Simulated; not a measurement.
# O12Ba4Mo2Mn2, PBE +U: a self-consistent calculation at fixed positions

Program: an electronic-structure code (development build), plane waves with its own PAW datasets. The cell matches entry 7222334 of the Crystallography Open Database, at 1.024 times its volume per atom.

## Input

Lengths are in Å, energies in eV and positions fractional. Keys for the starting density, mixing and convergence are left out.

```yaml
crystal:
  lattice:
    - [4.12355357, 4.12355357, 8.24710714]
    - [-4.12355357, 4.12355357, 0.0]
    - [4.12355357, 4.12355357, 0.0]
  atoms:
    - { symbol: O, position: [0.0, 0.736, 0.264] }
    - { symbol: O, position: [0.5, 0.236, 0.264] }
    - { symbol: O, position: [0.0, 0.264, 0.264] }
    - { symbol: O, position: [0.5, 0.764, 0.264] }
    - { symbol: O, position: [0.0, 0.264, 0.736] }
    - { symbol: O, position: [0.5, 0.764, 0.736] }
    - { symbol: O, position: [0.0, 0.736, 0.736] }
    - { symbol: O, position: [0.5, 0.236, 0.736] }
    - { symbol: O, position: [0.264, 0.0, 0.736] }
    - { symbol: O, position: [0.764, 0.5, 0.736] }
    - { symbol: O, position: [0.236, 0.5, 0.264] }
    - { symbol: O, position: [0.736, 0.0, 0.264] }
    - { symbol: Ba, position: [0.25, 0.0, 0.25] }
    - { symbol: Ba, position: [0.75, 0.5, 0.25] }
    - { symbol: Ba, position: [0.25, 0.5, 0.75] }
    - { symbol: Ba, position: [0.75, 0.0, 0.75] }
    - { symbol: Mo, position: [0.0, 0.5, 0.5], spin: 2.0 }
    - { symbol: Mo, position: [0.5, 0.0, 0.5], spin: -2.0 }
    - { symbol: Mn, position: [0.0, 0.0, 0.0], spin: 4.5 }
    - { symbol: Mn, position: [0.5, 0.5, 0.0], spin: -4.5 }
kpoints:
  mp_grid: { grid: [3, 3, 4], shift: [0.0, 0.5, 0.5] }
magnetization:
  spin_polarized: true
scf:
  occupations: { method: fermi_dirac }
hamiltonian:
  pseudopotentials: { kind: paw }
  xc: pbe
  hubbard:
    projectors: all-electron-ortho-atomic
    sites:
      - { species: Mn, l: d, u_eff: 3.62 }
      - { species: O, l: p, u_eff: 5.99 }
basis:
  ecutwfc: 420
```

## Result

- Free energy: -48306.9182 eV per cell, -2415.3459 eV per atom (its zero depends on the PAW datasets)
- Energy extrapolated to zero smearing: -48306.9114 eV per cell
- Valence electrons: 170
- k-points at the start of the run: 12
- Spin: collinear
- Total spin moment of the cell: about 0.0 μB

Electrons near each atom are the smooth valence density's integral over a sphere (radii in Å: O 0.95, Ba 1.40, Mo 1.40, Mn 1.40). The spheres may overlap, only waves up to 11 Å⁻¹ are summed, and the values aren't ionic charges. The spin moments are the program's own, from other spheres that don't overlap.

| Atom | Electrons | Spin moment, μB |
|---|---|---|
| O 1 | 5.77 | 0.01 |
| O 2 | 5.77 | -0.01 |
| O 3 | 5.77 | 0.01 |
| O 4 | 5.77 | -0.01 |
| O 5 | 5.77 | 0.01 |
| O 6 | 5.77 | -0.01 |
| O 7 | 5.77 | 0.01 |
| O 8 | 5.77 | -0.01 |
| O 9 | 5.77 | 0.00 |
| O 10 | 5.77 | 0.00 |
| O 11 | 5.77 | 0.00 |
| O 12 | 5.77 | 0.00 |
| Ba 13 | 7.35 | 0.00 |
| Ba 14 | 7.35 | 0.00 |
| Ba 15 | 7.35 | 0.00 |
| Ba 16 | 7.35 | 0.00 |
| Mo 17 | 13.34 | 0.02 |
| Mo 18 | 13.34 | -0.02 |
| Mn 19 | 14.08 | 4.24 |
| Mn 20 | 14.08 | -4.24 |

Long-wave Fourier components of the smooth valence density, as its integral over the cell times exp(-iG·r), in electrons:

| h k l | d, Å | Re | Im |
|---|---|---|---|
| 0 0 1 | 4.761 | -1.45 | 0.00 |
| 1 1 0 | 4.761 | -1.45 | 0.00 |
| 1 -1 0 | 4.761 | -1.45 | 0.00 |
| 2 0 1 | 4.761 | -1.45 | 0.00 |
| 1 1 1 | 4.124 | 42.8 | 0.00 |
| 1 -1 1 | 4.124 | 42.8 | 0.00 |
| 2 0 0 | 4.124 | 42.8 | 0.00 |
| 0 2 0 | 2.916 | 30.1 | 0.00 |
| 1 1 -1 | 2.916 | 30.1 | 0.00 |
| 1 -1 -1 | 2.916 | 30.1 | 0.00 |
| 2 0 2 | 2.916 | 30.1 | 0.00 |
| 3 1 1 | 2.916 | 30.1 | 0.00 |
| 3 -1 1 | 2.916 | 30.1 | 0.00 |
| 0 2 1 | 2.487 | 7.75 | 0.00 |

This state isn't known to be the ground state.
